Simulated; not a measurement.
# Se2Lu2, PBE: a self-consistent calculation at fixed positions

Program: an electronic-structure code (development build), plane waves with its own PAW datasets. The cell is strained, with displaced atoms. It was generated, and needn't be a real material.

## Input

Lengths are in Å, energies in eV and positions fractional. Keys for the starting density, mixing and convergence are left out.

```yaml
crystal:
  lattice:
    - [-2.784086, 5.5498, 2.75154]
    - [2.788769, -0.01693, 2.790084]
    - [2.781665, 2.778602, -0.009826]
  atoms:
    - { symbol: Se, position: [0.271235, 0.718256, 0.476739] }
    - { symbol: Se, position: [0.772473, 0.212436, 0.510947] }
    - { symbol: Lu, position: [0.972704, 0.038142, 0.028089] }
    - { symbol: Lu, position: [0.520459, 0.634046, 0.958581] }
kpoints:
  mp_grid: { grid: [3, 5, 6], shift: [0.0, 0.5, 0.5] }
magnetization:
  spin_polarized: false
scf:
  occupations: { method: fermi_dirac }
  lower_state_search: "off"
hamiltonian:
  pseudopotentials: { kind: paw }
  xc: pbe
basis:
  ecutwfc: 420
```

## Result

- Free energy: -40406.7128 eV per cell, -10101.6782 eV per atom (its zero depends on the PAW datasets)
- Energy extrapolated to zero smearing: -40406.6824 eV per cell
- Valence electrons: 82
- k-points at the start of the run: 45
- Spin: not polarised

Electrons near each atom are the smooth valence density's integral over a sphere (radii in Å: Se 1.40, Lu 1.40). The spheres may overlap, only waves up to 11 Å⁻¹ are summed, and the values aren't ionic charges.

| Atom | Electrons |
|---|---|
| Se 1 | 15.29 |
| Se 2 | 15.58 |
| Lu 3 | 23.14 |
| Lu 4 | 23.25 |

Long-wave Fourier components of the smooth valence density, as its integral over the cell times exp(-iG·r), in electrons:

| h k l | d, Å | Re | Im |
|---|---|---|---|
| 1 0 0 | 6.402 | -0.03 | 6.77 |
| 0 1 0 | 3.372 | 6.05 | 9.54 |
| 1 0 1 | 3.362 | -2.44 | -2.20 |
| 0 1 1 | 3.356 | 3.50 | 3.17 |
| 1 -1 0 | 3.231 | 8.58 | 27.0 |
| 0 0 1 | 3.220 | 12.2 | 0.59 |
| 1 1 1 | 3.205 | 8.31 | -18.8 |
| 2 0 0 | 3.201 | 12.1 | 7.69 |
| 1 1 0 | 2.785 | 46.3 | -13.0 |
| 1 -1 -1 | 2.784 | 47.4 | 8.41 |
| 2 0 1 | 2.781 | 52.6 | -2.01 |
| 2 -1 0 | 2.561 | -0.48 | 0.16 |
| 1 0 -1 | 2.555 | 2.25 | 10.8 |
| 2 1 1 | 2.542 | 3.23 | 10.4 |

This state isn't known to be the ground state.
